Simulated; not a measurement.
# Zr5Os5, r2SCAN: a self-consistent calculation at fixed positions

Program: an electronic-structure code (development build), plane waves with its own PAW datasets. The cell is a slab in vacuum. It was generated, and needn't be a real material.

## Input

Lengths are in Å, energies in eV and positions fractional. Keys for the starting density, mixing and convergence are left out.

```yaml
crystal:
  lattice:
    - [3.346667, 0.0, 0.0]
    - [0.013725, -3.360686, 0.0]
    - [0.0, 0.0, 26.950421]
  atoms:
    - { symbol: Zr, position: [0.4913, 0.472652, 0.095374] }
    - { symbol: Zr, position: [0.475065, 0.515659, 0.221037] }
    - { symbol: Zr, position: [0.497474, 0.502759, 0.339387] }
    - { symbol: Zr, position: [0.480515, 0.485039, 0.468025] }
    - { symbol: Zr, position: [0.49302, 0.442374, 0.590217] }
    - { symbol: Os, position: [0.95303, 0.974612, 0.028375] }
    - { symbol: Os, position: [0.983582, 0.028082, 0.156717] }
    - { symbol: Os, position: [0.004921, 0.992567, 0.281206] }
    - { symbol: Os, position: [0.992066, 0.985446, 0.402413] }
    - { symbol: Os, position: [0.977293, 0.016944, 0.528333] }
kpoints:
  mp_grid: { grid: [5, 5, 1], shift: [0.5, 0.5, 0.0] }
magnetization:
  spin_polarized: false
scf:
  occupations: { method: fermi_dirac }
  lower_state_search: "off"
hamiltonian:
  pseudopotentials: { kind: paw }
  xc: r2scan
basis:
  ecutwfc: 500
```

## Result

- Free energy: -77963.0051 eV per cell, -7796.3005 eV per atom (its zero depends on the PAW datasets)
- Energy extrapolated to zero smearing: -77962.8973 eV per cell
- Valence electrons: 140
- k-points at the start of the run: 13
- Spin: not polarised

Electrons near each atom are the smooth valence density's integral over a sphere (radii in Å: Zr 1.40, Os 1.40). The spheres may overlap, only waves up to 11 Å⁻¹ are summed, and the values aren't ionic charges.

| Atom | Electrons |
|---|---|
| Zr 1 | 9.99 |
| Zr 2 | 10.06 |
| Zr 3 | 10.10 |
| Zr 4 | 10.03 |
| Zr 5 | 9.93 |
| Os 6 | 14.42 |
| Os 7 | 14.75 |
| Os 8 | 14.86 |
| Os 9 | 14.71 |
| Os 10 | 14.80 |

Long-wave Fourier components of the smooth valence density, as its integral over the cell times exp(-iG·r), in electrons:

| h k l | d, Å | Re | Im |
|---|---|---|---|
| 0 0 1 | 26.950 | -23.3 | -62.4 |
| 0 0 2 | 13.475 | 17.9 | -14.9 |
| 0 0 3 | 8.983 | -7.34 | -2.77 |
| 0 0 4 | 6.738 | 5.01 | -18.0 |
| 0 0 5 | 5.390 | 3.90 | 1.34 |
| 0 0 6 | 4.492 | -0.55 | -8.00 |
| 0 0 7 | 3.850 | 12.5 | -3.58 |
| 0 0 8 | 3.369 | 2.66 | -17.4 |
| 0 1 0 | 3.361 | 17.6 | -3.25 |
| 1 0 0 | 3.347 | 16.9 | 2.97 |
| 0 1 1 | 3.335 | 4.82 | -7.58 |
| 0 1 -1 | 3.335 | 2.43 | 12.5 |
| 1 0 1 | 3.321 | 3.44 | -8.08 |
| 1 0 -1 | 3.321 | 3.86 | 12.6 |

This state isn't known to be the ground state.
